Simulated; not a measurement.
# Mo2BO8Rb, a composed functional: a self-consistent calculation at fixed positions

Program: an electronic-structure code (development build), plane waves with its own PAW datasets. The cell is a known structure type with other elements put in, at an estimated volume. It was generated, and needn't be a real material.

## Input

Lengths are in Å, energies in eV and positions fractional. Keys for the starting density, mixing and convergence are left out.

```yaml
crystal:
  lattice:
    - [5.599016, 0.0, 0.0]
    - [-2.799508, 4.848894, 0.0]
    - [0.0, 0.0, 7.887275]
  atoms:
    - { symbol: Mo, position: [0.6667, 0.3333, 0.28729] }
    - { symbol: Mo, position: [0.3333, 0.6667, 0.71271] }
    - { symbol: B, position: [0.0, 0.0, 0.5] }
    - { symbol: O, position: [0.6667, 0.3333, 0.0735] }
    - { symbol: O, position: [0.3333, 0.6667, 0.9265] }
    - { symbol: Rb, position: [0.0, 0.0, 0.0] }
    - { symbol: O, position: [0.1627, 0.8373, 0.6445] }
    - { symbol: O, position: [0.1627, 0.3254, 0.6445] }
    - { symbol: O, position: [0.6746, 0.8373, 0.6445] }
    - { symbol: O, position: [0.8373, 0.1627, 0.3555] }
    - { symbol: O, position: [0.3254, 0.1627, 0.3555] }
    - { symbol: O, position: [0.8373, 0.6746, 0.3555] }
kpoints:
  mp_grid: { grid: [4, 4, 3], shift: [0.0, 0.0, 0.5] }
magnetization:
  spin_polarized: false
scf:
  occupations: { method: fermi_dirac }
  lower_state_search: "off"
hamiltonian:
  pseudopotentials: { kind: paw }
  xc: { exchange: { pbe: 0.11, rpbe: 0.89 }, correlation: pbe }
basis:
  ecutwfc: 420
```

## Result

- Free energy: -17906.8965 eV per cell, -1492.2414 eV per atom (its zero depends on the PAW datasets)
- Energy extrapolated to zero smearing: -17906.8965 eV per cell
- Valence electrons: 88
- k-points at the start of the run: 17
- Spin: not polarised

Electrons near each atom are the smooth valence density's integral over a sphere (radii in Å: Mo 1.40, B 1.15, O 0.95, Rb 1.40). The spheres may overlap, only waves up to 11 Å⁻¹ are summed, and the values aren't ionic charges.

| Atom | Electrons |
|---|---|
| Mo 1 | 14.94 |
| Mo 2 | 14.94 |
| B 3 | 2.07 |
| O 4 | 5.79 |
| O 5 | 5.79 |
| Rb 6 | 7.45 |
| O 7 | 5.75 |
| O 8 | 5.75 |
| O 9 | 5.75 |
| O 10 | 5.75 |
| O 11 | 5.75 |
| O 12 | 5.75 |

Long-wave Fourier components of the smooth valence density, as its integral over the cell times exp(-iG·r), in electrons:

| h k l | d, Å | Re | Im |
|---|---|---|---|
| 0 0 1 | 7.887 | -11.5 | 0.00 |
| 0 1 0 | 4.849 | -1.41 | 0.00 |
| 1 0 0 | 4.849 | -1.41 | 0.00 |
| 1 -1 0 | 4.849 | -1.43 | 0.00 |
| 0 1 1 | 4.131 | -29.0 | 0.00 |
| 0 1 -1 | 4.131 | 25.0 | 0.00 |
| 1 0 1 | 4.131 | 25.0 | 0.00 |
| 1 0 -1 | 4.131 | -29.0 | 0.00 |
| 1 -1 1 | 4.131 | -29.0 | 0.00 |
| 1 -1 -1 | 4.131 | 25.0 | 0.00 |
| 0 0 2 | 3.944 | -11.0 | 0.00 |
| 0 1 2 | 3.059 | 14.9 | 0.00 |
| 0 1 -2 | 3.059 | 1.12 | 0.00 |
| 1 0 2 | 3.059 | 1.12 | 0.00 |

This state isn't known to be the ground state.
